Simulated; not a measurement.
# Nb4S8Ga, a composed functional: a self-consistent calculation at fixed positions

Program: an electronic-structure code (development build), plane waves with its own PAW datasets. The cell is a known structure type with other elements put in, then strained and with its atoms displaced. It was generated, and needn't be a real material.

## Input

Lengths are in Å, energies in eV and positions fractional. Keys for the starting density, mixing and convergence are left out.

```yaml
crystal:
  lattice:
    - [-0.056931, 5.067993, 5.044653]
    - [4.860314, 0.107549, 4.880174]
    - [4.955607, 4.998807, 0.012256]
  atoms:
    - { symbol: Nb, position: [0.402774, 0.381577, 0.411545] }
    - { symbol: Nb, position: [0.803064, 0.401655, 0.407782] }
    - { symbol: Nb, position: [0.378592, 0.381448, 0.84266] }
    - { symbol: Nb, position: [0.391939, 0.832143, 0.38742] }
    - { symbol: S, position: [0.657291, 0.632662, 0.61838] }
    - { symbol: S, position: [0.091357, 0.622226, 0.645415] }
    - { symbol: S, position: [0.627335, 0.628298, 0.112734] }
    - { symbol: S, position: [0.638661, 0.089474, 0.647372] }
    - { symbol: S, position: [0.14381, 0.128196, 0.113951] }
    - { symbol: S, position: [0.592055, 0.135874, 0.135839] }
    - { symbol: S, position: [0.123093, 0.14546, 0.587858] }
    - { symbol: S, position: [0.126911, 0.602807, 0.13571] }
    - { symbol: Ga, position: [0.001381, 0.987765, 0.006596] }
kpoints:
  mp_grid: { grid: [3, 3, 3], shift: [0.0, 0.5, 0.5] }
magnetization:
  spin_polarized: false
scf:
  occupations: { method: fermi_dirac }
  lower_state_search: "off"
hamiltonian:
  pseudopotentials: { kind: paw }
  xc: { exchange: r2scan, correlation: pbe }
basis:
  ecutwfc: 500
```

## Result

- Free energy: -29304.3999 eV per cell, -2254.1846 eV per atom (its zero depends on the PAW datasets)
- Energy extrapolated to zero smearing: -29304.3047 eV per cell
- Valence electrons: 113
- k-points at the start of the run: 14
- Spin: not polarised

Electrons near each atom are the smooth valence density's integral over a sphere (radii in Å: Nb 1.40, S 1.32, Ga 1.40). The spheres may overlap, only waves up to 11 Å⁻¹ are summed, and the values aren't ionic charges.

| Atom | Electrons |
|---|---|
| Nb 1 | 11.50 |
| Nb 2 | 11.62 |
| Nb 3 | 11.42 |
| Nb 4 | 11.41 |
| S 5 | 5.56 |
| S 6 | 5.49 |
| S 7 | 5.63 |
| S 8 | 5.60 |
| S 9 | 5.57 |
| S 10 | 5.55 |
| S 11 | 5.53 |
| S 12 | 5.58 |
| Ga 13 | 12.29 |

Long-wave Fourier components of the smooth valence density, as the integral over the cell of the density times exp(-iG·r), in electrons:

| h k l | d, Å | Re | Im |
|---|---|---|---|
| 1 0 0 | 5.835 | -9.11 | -9.51 |
| 1 1 1 | 5.746 | -9.71 | 10.1 |
| 0 0 1 | 5.729 | -8.58 | -9.85 |
| 0 1 0 | 5.583 | -7.90 | -10.3 |
| 1 0 1 | 4.977 | 16.4 | -1.02 |
| 1 1 0 | 4.952 | 13.0 | 1.01 |
| 0 1 1 | 4.934 | 18.5 | -0.26 |
| 2 1 1 | 3.575 | 12.8 | 1.97 |
| 1 0 -1 | 3.551 | 11.8 | -4.68 |
| 1 1 2 | 3.519 | 12.1 | -0.39 |
| 1 -1 0 | 3.489 | 11.8 | -3.84 |
| 0 1 -1 | 3.449 | 10.5 | 1.66 |
| 1 2 1 | 3.442 | 11.1 | 2.25 |
| 2 1 0 | 3.040 | 17.5 | -6.91 |

This state isn't known to be the ground state.
